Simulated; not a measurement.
# O10La3W2, PBE: a self-consistent calculation at fixed positions

Program: an electronic-structure code (development build), plane waves with its own PAW datasets. The cell is a known structure type with other elements put in, at an estimated volume. It was generated, and needn't be a real material.

## Input

Lengths are in Å, energies in eV and positions fractional. Keys for the starting density, mixing and convergence are left out.

```yaml
crystal:
  lattice:
    - [4.026364, 4.008528, 0.0]
    - [4.026364, -4.008528, 0.0]
    - [3.115053, 0.0, -6.548485]
  atoms:
    - { symbol: O, position: [0.6754, 0.6754, 0.5267] }
    - { symbol: O, position: [0.3246, 0.3246, 0.4733] }
    - { symbol: O, position: [0.9037, 0.9037, 0.7189] }
    - { symbol: O, position: [0.0963, 0.0963, 0.2811] }
    - { symbol: La, position: [0.25651, 0.74349, 0.5] }
    - { symbol: La, position: [0.74349, 0.25651, 0.5] }
    - { symbol: O, position: [0.4013, 0.8717, 0.7878] }
    - { symbol: O, position: [0.1283, 0.5987, 0.2122] }
    - { symbol: O, position: [0.5987, 0.1283, 0.2122] }
    - { symbol: O, position: [0.8717, 0.4013, 0.7878] }
    - { symbol: La, position: [0.0, 0.0, 0.0] }
    - { symbol: W, position: [0.63546, 0.63546, 0.82572] }
    - { symbol: W, position: [0.36454, 0.36454, 0.17428] }
    - { symbol: O, position: [0.6455, 0.6455, 0.0978] }
    - { symbol: O, position: [0.3545, 0.3545, 0.9022] }
kpoints:
  mp_grid: { grid: [4, 4, 3], shift: [0.0, 0.0, 0.5] }
magnetization:
  spin_polarized: false
scf:
  occupations: { method: fermi_dirac }
  lower_state_search: "off"
hamiltonian:
  pseudopotentials: { kind: paw }
  xc: pbe
basis:
  ecutwfc: 420
```

## Result

- Free energy: -45211.6323 eV per cell, -3014.1088 eV per atom (its zero depends on the PAW datasets)
- Energy extrapolated to zero smearing: -45211.5715 eV per cell
- Valence electrons: 121
- k-points at the start of the run: 17
- Spin: not polarised

Electrons near each atom are the smooth valence density's integral over a sphere (radii in Å: O 0.95, La 1.40, W 1.40). The spheres may overlap, only waves up to 11 Å⁻¹ are summed, and the values aren't ionic charges.

| Atom | Electrons |
|---|---|
| O 1 | 5.68 |
| O 2 | 5.68 |
| O 3 | 5.75 |
| O 4 | 5.75 |
| La 5 | 8.13 |
| La 6 | 8.13 |
| O 7 | 5.71 |
| O 8 | 5.71 |
| O 9 | 5.71 |
| O 10 | 5.71 |
| La 11 | 8.09 |
| W 12 | 13.31 |
| W 13 | 13.31 |
| O 14 | 5.70 |
| O 15 | 5.70 |

Long-wave Fourier components of the smooth valence density, as its integral over the cell times exp(-iG·r), in electrons:

| h k l | d, Å | Re | Im |
|---|---|---|---|
| 0 0 1 | 6.548 | 3.42 | 0.00 |
| 0 1 0 | 5.386 | -11.5 | 0.00 |
| 1 0 0 | 5.386 | -11.5 | 0.00 |
| 0 1 1 | 5.016 | -19.6 | 0.00 |
| 1 0 1 | 5.016 | -19.6 | 0.00 |
| 1 -1 0 | 4.008 | 23.4 | 0.00 |
| 1 1 1 | 3.988 | 17.9 | 0.00 |
| 1 1 0 | 3.636 | 5.90 | 0.00 |
| 0 1 -1 | 3.631 | 13.5 | 0.00 |
| 1 0 -1 | 3.631 | 13.5 | 0.00 |
| 1 -1 1 | 3.419 | 13.9 | 0.00 |
| 1 -1 -1 | 3.419 | 13.9 | 0.00 |
| 0 1 2 | 3.303 | -0.38 | 0.00 |
| 1 0 2 | 3.303 | -0.38 | 0.00 |

This state isn't known to be the ground state.
